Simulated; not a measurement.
# P2Ni2Sm, PBE +U: a self-consistent calculation at fixed positions

Program: an electronic-structure code (development build), plane waves with its own PAW datasets. The cell is a known structure type with other elements put in, then strained and with its atoms displaced. It was generated, and needn't be a real material.

## Input

Lengths are in Å, energies in eV and positions fractional. Keys for the starting density, mixing and convergence are left out.

```yaml
crystal:
  lattice:
    - [-0.02263, 4.071524, -0.026144]
    - [4.087487, -0.02263, 0.023839]
    - [2.004993, 2.054536, -4.649394]
  atoms:
    - { symbol: P, position: [0.352726, 0.407126, 0.28183] }
    - { symbol: P, position: [0.579055, 0.625557, 0.781515] }
    - { symbol: Ni, position: [0.783066, 0.180626, 0.494726], spin: 2, spin_axis: [-0.8575, -0.47663, 0.19372] }
    - { symbol: Ni, position: [0.226995, 0.761513, 0.52808], spin: 2, spin_axis: [-0.66672, -0.71795, 0.20007] }
    - { symbol: Sm, position: [0.977778, 0.969933, 0.051585], spin: 5, spin_axis: [0.62374, 0.78135, -0.02113] }
kpoints:
  mp_grid: { grid: [5, 5, 4], shift: [0.0, 0.0, 0.0] }
magnetization:
  noncollinear: true
  spin_orbit: false
scf:
  occupations: { method: methfessel_paxton, width: 0.0663 }
hamiltonian:
  pseudopotentials: { kind: paw }
  xc: pbe
  hubbard:
    sites:
      - { species: Ni, l: d, u_eff: 4.57 }
      - { species: Sm, l: f, u_eff: 6.68 }
    projectors: all-electron-ortho-atomic
basis:
  ecutwfc: 420
```

## Result

- Free energy: -21434.1728 eV per cell, -4286.8346 eV per atom (its zero depends on the PAW datasets)
- Energy extrapolated to zero smearing: -21434.1730 eV per cell
- Valence electrons: 62
- k-points at the start of the run: 100
- Spin: spinor wavefunctions
- Total spin moment of the cell: about (3.7, 4.6, -0.1) μB

Electrons near each atom are the smooth valence density's integral over a sphere (radii in Å: P 1.39, Ni 1.38, Sm 1.40). The spheres may overlap, only waves up to 11 Å⁻¹ are summed, and the values aren't ionic charges. The spin moments are the program's own, under a smooth weight round each atom that overlaps its neighbours', so an atom can show some of a neighbour's spin and they needn't add up to the total.

| Atom | Electrons | Spin moment (x, y, z), μB |
|---|---|---|
| P 1 | 4.89 | -0.01, -0.01, 0.00 |
| P 2 | 4.80 | -0.01, -0.01, 0.00 |
| Ni 3 | 18.12 | 0.01, 0.01, 0.00 |
| Ni 4 | 18.03 | 0.00, 0.00, 0.00 |
| Sm 5 | 13.94 | 3.41, 4.26, -0.12 |

Eigenvalues of the Hubbard occupation matrices (spin and orbital together):

- Ni 3 3d: 0.85 0.87 0.88 0.89 0.91 0.91 0.92 0.92 0.94 0.94
- Ni 4 3d: 0.88 0.88 0.88 0.89 0.90 0.91 0.93 0.93 0.93 0.93
- Sm 5 4f: 0.00 0.00 0.00 0.00 0.00 0.00 0.00 0.01 0.96 0.97 0.98 0.98 0.99 0.99

Long-wave Fourier components of the smooth valence density, as the integral over the cell of the density times exp(-iG·r), in electrons:

| h k l | d, Å | Re | Im |
|---|---|---|---|
| 0 0 1 | 4.648 | -20.2 | -1.59 |
| 0 1 0 | 3.757 | 13.9 | 3.80 |
| 1 0 1 | 3.747 | 4.92 | -1.79 |
| 0 1 1 | 3.725 | -3.10 | -1.62 |
| 1 0 0 | 3.712 | 11.9 | 0.47 |
| 1 -1 0 | 2.900 | -12.3 | 5.85 |
| 1 1 1 | 2.869 | -14.8 | -2.32 |
| 0 1 -1 | 2.483 | 4.00 | 2.72 |
| 1 0 2 | 2.481 | 7.03 | -3.63 |
| 1 -1 1 | 2.480 | 29.2 | -9.22 |
| 0 1 2 | 2.455 | 18.7 | -3.44 |
| 1 0 -1 | 2.450 | 0.69 | 3.41 |
| 1 1 2 | 2.442 | 29.8 | -1.94 |
| 1 -1 -1 | 2.442 | 27.5 | -1.13 |

This state isn't known to be the ground state. An open f shell has many self-consistent states, and a run often ends in a higher one.
